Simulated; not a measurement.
# Ir2O4, PBEsol +U with spin-orbit coupling: a self-consistent calculation at fixed positions

Program: an electronic-structure code (development build), plane waves with its own PAW datasets. The cell is a known structure type with other elements put in, at an estimated volume. It was generated, and needn't be a real material.

## Input

Lengths are in Å, energies in eV and positions fractional. Keys for the starting density, mixing and convergence are left out.

```yaml
crystal:
  lattice:
    - [4.68516797, 0.0, 0.0]
    - [0.0, 4.68516797, 0.0]
    - [0.0, 0.0, 3.07980302]
  atoms:
    - { symbol: Ir, position: [0.0, 0.0, 0.0] }
    - { symbol: Ir, position: [0.5, 0.5, 0.5] }
    - { symbol: O, position: [0.304, 0.304, 0.0] }
    - { symbol: O, position: [0.696, 0.696, 0.0] }
    - { symbol: O, position: [0.804, 0.196, 0.5] }
    - { symbol: O, position: [0.196, 0.804, 0.5] }
kpoints:
  mp_grid: { grid: [4, 4, 6], shift: [0.5, 0.5, 0.5] }
magnetization:
  noncollinear: true
  spin_orbit: true
scf:
  occupations: { method: gaussian, width: 0.015 }
hamiltonian:
  pseudopotentials: { kind: paw_fr }
  xc: pbesol
  hubbard:
    projectors: all-electron-ortho-atomic
    sites: [{ species: Ir, l: d, u_eff: 3.25 }]
basis:
  ecutwfc: 420
```

## Result

- Free energy: -25894.0424 eV per cell, -4315.6737 eV per atom (its zero depends on the PAW datasets)
- Energy extrapolated to zero smearing: -25894.0420 eV per cell
- Valence electrons: 58
- k-points at the start of the run: 9
- Spin: spinor wavefunctions, with every site's spin moment under 0.01 μB

Electrons near each atom are the smooth valence density's integral over a sphere (radii in Å: Ir 1.40, O 0.95). The spheres may overlap, only waves up to 11 Å⁻¹ are summed, and the values aren't ionic charges.

| Atom | Electrons |
|---|---|
| Ir 1 | 16.37 |
| Ir 2 | 16.37 |
| O 3 | 5.70 |
| O 4 | 5.70 |
| O 5 | 5.70 |
| O 6 | 5.70 |

Eigenvalues of the Hubbard occupation matrices (spin and orbital together):

- Ir 1 5d: 0.40 0.40 0.42 0.42 0.78 0.78 0.95 0.95 0.98 0.98
- Ir 2 5d: 0.40 0.40 0.42 0.42 0.78 0.78 0.95 0.95 0.98 0.98

Long-wave Fourier components of the smooth valence density, as its integral over the cell times exp(-iG·r), in electrons:

| h k l | d, Å | Re | Im |
|---|---|---|---|
| 1 1 0 | 3.313 | 23.3 | 0.00 |
| 1 -1 0 | 3.313 | 23.3 | 0.00 |
| 0 1 1 | 2.574 | 11.4 | 0.00 |
| 0 1 -1 | 2.574 | 11.4 | 0.00 |
| 1 0 1 | 2.574 | 11.4 | 0.00 |
| 1 0 -1 | 2.574 | 11.4 | 0.00 |
| 0 2 0 | 2.343 | 3.66 | 0.00 |
| 2 0 0 | 2.343 | 3.66 | 0.00 |
| 1 1 1 | 2.256 | -12.2 | 0.00 |
| 1 1 -1 | 2.256 | -12.2 | 0.00 |
| 1 -1 1 | 2.256 | 12.2 | 0.00 |
| 1 -1 -1 | 2.256 | 12.2 | 0.00 |
| 1 2 0 | 2.095 | 7.51 | 0.00 |
| 1 -2 0 | 2.095 | -7.51 | 0.00 |

A later search on this cell and these settings reached a state 2.2 meV per atom lower, so the state above isn't the ground state.
